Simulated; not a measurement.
# KTbS2, a composed functional: a self-consistent calculation at fixed positions

Program: an electronic-structure code (development build), plane waves with its own PAW datasets. The cell is a known structure type with other elements put in, at an estimated volume. It was generated, and needn't be a real material.

## Input

Lengths are in Å, energies in eV and positions fractional. Keys for the starting density, mixing and convergence are left out.

```yaml
crystal:
  lattice:
    - [2.001007, 3.465844, 0.0]
    - [-2.001007, 3.465844, 0.0]
    - [-2.001007, 1.155278, 7.243302]
  atoms:
    - { symbol: K, position: [0.0, 0.0, 0.0], spin: 0.0 }
    - { symbol: Tb, position: [0.5, 0.0, 0.5], spin: 6.0 }
    - { symbol: S, position: [0.2345, 0.531, 0.7035], spin: 0.0 }
    - { symbol: S, position: [0.7655, 0.469, 0.2965], spin: 0.0 }
kpoints:
  mp_grid: { grid: [5, 5, 3], shift: [0, 0, 0] }
magnetization:
  spin_polarized: true
scf:
  occupations: { method: fermi_dirac }
hamiltonian:
  pseudopotentials: { kind: paw }
  xc:
    exchange: hjs_pbesol
    correlation: pbesol
    exx: { coeff: 0.337, omega: 0.178 }
basis:
  ecutwfc: 420
```

## Result

- Free energy: -13196.6909 eV per cell, -3299.1727 eV per atom (its zero depends on the PAW datasets)
- Energy extrapolated to zero smearing: -13196.6909 eV per cell
- Valence electrons: 40
- k-points at the start of the run: 24
- Spin: collinear
- Total spin moment of the cell: about 6.0 μB

Electrons near each atom are the smooth valence density's integral over a sphere (radii in Å: K 1.40, Tb 1.40, S 1.32). The spheres may overlap, only waves up to 11 Å⁻¹ are summed, and the values aren't ionic charges. The spin moments are the program's own, from other spheres that don't overlap.

| Atom | Electrons | Spin moment, μB |
|---|---|---|
| K 1 | 7.87 | 0.00 |
| Tb 2 | 16.63 | 6.00 |
| S 3 | 5.45 | -0.03 |
| S 4 | 5.45 | -0.03 |

Long-wave Fourier components of the smooth valence density, as its integral over the cell times exp(-iG·r), in electrons:

| h k l | d, Å | Re | Im |
|---|---|---|---|
| 0 0 1 | 7.243 | -12.2 | 0.00 |
| 0 0 2 | 3.622 | 12.9 | 0.00 |
| 1 1 0 | 3.423 | -6.23 | 0.00 |
| 0 1 1 | 3.423 | -6.23 | 0.00 |
| 1 0 0 | 3.423 | -6.23 | 0.00 |
| 1 1 1 | 3.302 | 11.6 | 0.00 |
| 0 1 0 | 3.302 | 11.6 | 0.00 |
| 1 0 -1 | 3.302 | 11.6 | 0.00 |
| 0 1 2 | 2.922 | 20.9 | 0.00 |
| 1 1 -1 | 2.922 | 20.9 | 0.00 |
| 1 0 1 | 2.922 | 20.9 | 0.00 |
| 0 1 -1 | 2.710 | -3.91 | 0.00 |
| 1 0 -2 | 2.710 | -3.91 | 0.00 |
| 1 1 2 | 2.710 | -3.91 | 0.00 |

This state isn't known to be the ground state. An open f shell has many self-consistent states, and a run often ends in a higher one.
